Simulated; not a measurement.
# Li2N2O6, PBE: a self-consistent calculation at fixed positions

Program: an electronic-structure code (development build), plane waves with its own PAW datasets. The cell matches entry 1011340 of the Crystallography Open Database, at 1.018 times its volume per atom.

## Input

Lengths are in Å, energies in eV and positions fractional. Keys for the starting density, mixing and convergence are left out.

```yaml
crystal:
  lattice:
    - [1.91409, -4.294082, 0.0]
    - [0.0, 2.573643, -3.934371]
    - [5.773724, 0.0, 0.0]
  atoms:
    - { symbol: Li, position: [0.0, 0.0, 0.0] }
    - { symbol: Li, position: [0.0, 0.5, 0.5] }
    - { symbol: "N", position: [0.5, 0.75, 0.75] }
    - { symbol: "N", position: [0.5, 0.25, 0.25] }
    - { symbol: O, position: [0.986, 0.75, 0.75] }
    - { symbol: O, position: [0.5, 0.236, 0.75] }
    - { symbol: O, position: [0.014, 0.264, 0.75] }
    - { symbol: O, position: [0.014, 0.25, 0.25] }
    - { symbol: O, position: [0.5, 0.764, 0.25] }
    - { symbol: O, position: [0.986, 0.736, 0.25] }
kpoints:
  mp_grid: { grid: [5, 5, 4], shift: [0.0, 0.0, 0.0] }
magnetization:
  spin_polarized: false
scf:
  occupations: { method: fermi_dirac }
  lower_state_search: "off"
hamiltonian:
  pseudopotentials: { kind: paw }
  xc: pbe
basis:
  ecutwfc: 420
```

## Result

- Free energy: -4550.2716 eV per cell, -455.0272 eV per atom (its zero depends on the PAW datasets)
- Energy extrapolated to zero smearing: -4550.0499 eV per cell
- Valence electrons: 52
- k-points at the start of the run: 33
- Spin: not polarised

Electrons near each atom are the smooth valence density's integral over a sphere (radii in Å: Li 1.40, N 1.02, O 0.95). The spheres may overlap, only waves up to 11 Å⁻¹ are summed, and the values aren't ionic charges.

| Atom | Electrons |
|---|---|
| Li 1 | 5.21 |
| Li 2 | 5.21 |
| N 3 | 3.92 |
| N 4 | 3.92 |
| O 5 | 5.23 |
| O 6 | 5.23 |
| O 7 | 5.23 |
| O 8 | 5.23 |
| O 9 | 5.23 |
| O 10 | 5.23 |

Long-wave Fourier components of the smooth valence density, as its integral over the cell times exp(-iG·r), in electrons:

| h k l | d, Å | Re | Im |
|---|---|---|---|
| 1 -1 1 | 3.594 | 6.66 | 0.00 |
| 0 1 1 | 3.594 | 6.66 | 0.00 |
| 1 0 0 | 3.594 | 6.66 | 0.00 |
| 0 1 -1 | 2.787 | 1.40 | 0.00 |
| 1 0 2 | 2.787 | 1.40 | 0.00 |
| 1 -1 -1 | 2.787 | 1.40 | 0.00 |
| 0 0 2 | 2.548 | -23.6 | 0.00 |
| 1 1 1 | 2.351 | 0.93 | 0.00 |
| 1 -2 0 | 2.351 | 0.93 | 0.00 |
| 2 -1 1 | 2.351 | 0.93 | 0.00 |
| 1 1 0 | 2.135 | -2.23 | 0.00 |
| 1 1 2 | 2.135 | 2.23 | 0.00 |
| 1 -2 1 | 2.135 | 2.23 | 0.00 |
| 2 -1 2 | 2.135 | -2.23 | 0.00 |

This state isn't known to be the ground state.
